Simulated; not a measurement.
# RbSbSe2, LDA with spin-orbit coupling: a self-consistent calculation at fixed positions

Program: an electronic-structure code (development build), plane waves with its own PAW datasets. The cell is a known structure type with other elements put in, at an estimated volume, with no exact symmetry. It was generated, and needn't be a real material.

## Input

Lengths are in Å, energies in eV and positions fractional. Keys for the starting density, mixing and convergence are left out.

```yaml
crystal:
  lattice:
    - [4.2235188, -0.10709805, -0.02821961]
    - [-2.20450869, 3.73284925, 0.07496104]
    - [-2.19347336, 1.40646293, 7.81273971]
  atoms:
    - { symbol: Rb, position: [0.53791, 0.50695, 0.501642] }
    - { symbol: Sb, position: [0.968518, 0.957552, 0.004109] }
    - { symbol: Se, position: [0.204898, 0.784071, 0.689642] }
    - { symbol: Se, position: [0.822147, 0.332367, 0.250672] }
kpoints:
  mp_grid: { grid: [5, 5, 3], shift: [0.0, 0.0, 0.0] }
magnetization:
  noncollinear: true
  spin_orbit: true
scf:
  occupations: { method: methfessel_paxton, width: 0.1595 }
hamiltonian:
  pseudopotentials: { kind: paw_fr }
  xc: lda
basis:
  ecutwfc: 420
```

## Result

- Free energy: -20276.1886 eV per cell, -5069.0471 eV per atom (its zero depends on the PAW datasets)
- Energy extrapolated to zero smearing: -20276.1888 eV per cell
- Valence electrons: 56
- k-points at the start of the run: 38
- Spin: spinor wavefunctions, with every site's spin moment under 0.01 μB

Electrons near each atom are the smooth valence density's integral over a sphere (radii in Å: Rb 1.40, Sb 1.40, Se 1.40). The spheres may overlap, only waves up to 11 Å⁻¹ are summed, and the values aren't ionic charges.

| Atom | Electrons |
|---|---|
| Rb 1 | 7.65 |
| Sb 2 | 12.71 |
| Se 3 | 14.92 |
| Se 4 | 14.88 |

Long-wave Fourier components of the smooth valence density, as the integral over the cell of the density times exp(-iG·r), in electrons:

| h k l | d, Å | Re | Im |
|---|---|---|---|
| 0 0 1 | 7.775 | 0.08 | -1.25 |
| 0 0 2 | 3.887 | -5.84 | -9.21 |
| 1 -1 -1 | 3.710 | 4.41 | 0.51 |
| 0 1 0 | 3.612 | 1.10 | 4.13 |
| 1 0 0 | 3.544 | 13.4 | 2.33 |
| 0 1 1 | 3.537 | -7.59 | 6.09 |
| 1 -1 0 | 3.535 | -7.70 | -8.12 |
| 1 0 -1 | 3.419 | -8.13 | 7.25 |
| 1 -1 -2 | 3.188 | 35.9 | -3.04 |
| 0 1 -1 | 3.064 | 31.5 | -9.23 |
| 1 0 1 | 3.060 | 31.5 | 2.45 |
| 0 1 2 | 2.933 | 15.3 | 2.15 |
| 1 -1 1 | 2.881 | 12.0 | 3.78 |
| 1 0 -2 | 2.833 | 4.61 | 2.78 |

This state isn't known to be the ground state.
